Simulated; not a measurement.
# Cu4Cl4O2, a composed functional: a self-consistent calculation at fixed positions

Program: an electronic-structure code (development build), plane waves with its own PAW datasets. The cell is strained, with displaced atoms. It was generated, and needn't be a real material.

## Input

Lengths are in Å, energies in eV and positions fractional. Keys for the starting density, mixing and convergence are left out.

```yaml
crystal:
  lattice:
    - [-3.795874, 4.764326, 0.010815]
    - [3.502108, -0.217014, 4.663144]
    - [3.552223, 4.575279, -0.253523]
  atoms:
    - { symbol: Cu, position: [0.52665, 0.013935, 0.474722] }
    - { symbol: Cu, position: [0.503561, 0.982636, 0.015941] }
    - { symbol: Cu, position: [0.986087, 0.52024, 0.485686] }
    - { symbol: Cu, position: [0.502232, 0.494802, 0.488177] }
    - { symbol: Cl, position: [0.331698, 0.651528, 0.937113] }
    - { symbol: Cl, position: [0.911315, 0.852991, 0.325743] }
    - { symbol: Cl, position: [0.653457, 0.334256, 0.064795] }
    - { symbol: Cl, position: [0.069916, 0.142102, 0.688225] }
    - { symbol: O, position: [0.615462, 0.252015, 0.63182] }
    - { symbol: O, position: [0.377944, 0.741054, 0.405531] }
kpoints:
  mp_grid: { grid: [2, 2, 2], shift: [0, 0, 0] }
magnetization:
  spin_polarized: false
scf:
  occupations: { method: fermi_dirac }
hamiltonian:
  pseudopotentials: { kind: paw }
  xc: { preset: r2scan0, exx: 0.164 }
basis:
  ecutwfc: 500
```

## Result

The hybrid ran on the mesh above. Its free energy and density were then corrected to a 4×4×4 mesh, by adding the change that an r2SCAN run showed between the two meshes.

- Free energy: -31988.8447 eV per cell, -3198.8845 eV per atom (its zero depends on the PAW datasets)
- Valence electrons: 116
- k-points at the start of the run: 8
- Spin: not polarised

Electrons near each atom are the smooth valence density's integral over a sphere (radii in Å: Cu 1.40, Cl 1.28, O 0.95). The spheres may overlap, only waves up to 11 Å⁻¹ are summed, and the values aren't ionic charges.

| Atom | Electrons |
|---|---|
| Cu 1 | 19.49 |
| Cu 2 | 19.25 |
| Cu 3 | 18.75 |
| Cu 4 | 19.08 |
| Cl 5 | 6.36 |
| Cl 6 | 6.31 |
| Cl 7 | 6.42 |
| Cl 8 | 6.22 |
| O 9 | 5.73 |
| O 10 | 5.80 |

Long-wave Fourier components of the smooth valence density, as its integral over the cell times exp(-iG·r), in electrons:

| h k l | d, Å | Re | Im |
|---|---|---|---|
| 1 0 0 | 5.090 | -37.9 | 5.00 |
| 0 0 1 | 5.041 | -36.3 | -5.99 |
| 1 -1 0 | 4.977 | -34.9 | -0.38 |
| 0 1 0 | 4.781 | 0.39 | 1.78 |
| 0 1 1 | 4.662 | 36.6 | -1.02 |
| 1 0 1 | 4.660 | 0.56 | -0.23 |
| 1 -1 -1 | 3.663 | -0.95 | 0.60 |
| 1 -1 1 | 3.432 | -3.25 | 7.83 |
| 1 1 1 | 3.250 | 4.30 | -0.34 |
| 1 0 -1 | 3.017 | -3.41 | -6.74 |
| 2 -1 0 | 2.959 | 22.4 | -7.97 |
| 0 1 -1 | 2.884 | 15.4 | 1.55 |
| 1 1 0 | 2.836 | -14.4 | 4.08 |
| 1 -2 -1 | 2.809 | 2.08 | -6.49 |

This state isn't known to be the ground state.
